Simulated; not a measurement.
# S3Ho, PBE0: a self-consistent calculation at fixed positions

Program: an electronic-structure code (development build), plane waves with its own PAW datasets. The cell is a known structure type with other elements put in, at an estimated volume. It was generated, and needn't be a real material.

## Input

Lengths are in Å, energies in eV and positions fractional. Keys for the starting density, mixing and convergence are left out.

```yaml
crystal:
  lattice:
    - [4.455422, 0.0, 0.0]
    - [0.0, 4.455422, 0.0]
    - [0.0, 0.0, 4.455422]
  atoms:
    - { symbol: S, position: [0.0, 0.5, 0.5] }
    - { symbol: S, position: [0.5, 0.0, 0.5] }
    - { symbol: S, position: [0.5, 0.5, 0.0] }
    - { symbol: Ho, position: [0.0, 0.0, 0.0] }
kpoints:
  mp_grid: { grid: [2, 2, 2], shift: [0, 0, 0] }
magnetization:
  spin_polarized: false
scf:
  occupations: { method: gaussian, width: 0.1468 }
hamiltonian:
  pseudopotentials: { kind: paw }
  xc: pbe0
basis:
  ecutwfc: 420
```

## Result

The hybrid ran on the mesh above. Its free energy and density were then corrected to a 4×4×4 mesh, by adding the change that a PBE run showed between the two meshes.

- Free energy: -14022.4528 eV per cell, -3505.6132 eV per atom (its zero depends on the PAW datasets)
- Valence electrons: 39
- Spin: not polarised

Electrons near each atom are the smooth valence density's integral over a sphere (radii in Å: S 1.32, Ho 1.40). The spheres may overlap, only waves up to 11 Å⁻¹ are summed, and the values aren't ionic charges.

| Atom | Electrons |
|---|---|
| S 1 | 5.03 |
| S 2 | 5.02 |
| S 3 | 5.02 |
| Ho 4 | 18.51 |

Long-wave Fourier components of the smooth valence density, as its integral over the cell times exp(-iG·r), in electrons:

| h k l | d, Å | Re | Im |
|---|---|---|---|
| 0 0 1 | 4.455 | 12.3 | 0.00 |
| 0 1 0 | 4.455 | 12.3 | 0.00 |
| 1 0 0 | 4.455 | 12.3 | 0.00 |
| 0 1 1 | 3.151 | 11.0 | 0.00 |
| 0 1 -1 | 3.151 | 11.0 | 0.00 |
| 1 0 1 | 3.151 | 11.0 | 0.00 |
| 1 0 -1 | 3.151 | 11.0 | 0.00 |
| 1 1 0 | 3.151 | 11.0 | 0.00 |
| 1 -1 0 | 3.151 | 11.0 | 0.00 |
| 1 1 1 | 2.572 | 17.5 | 0.00 |
| 1 1 -1 | 2.572 | 17.5 | 0.00 |
| 1 -1 1 | 2.572 | 17.5 | 0.00 |
| 1 -1 -1 | 2.572 | 17.5 | 0.00 |
| 0 0 2 | 2.228 | 14.1 | 0.00 |

A later search on this cell and these settings reached a state 149 meV per atom lower, so the state above isn't the ground state.
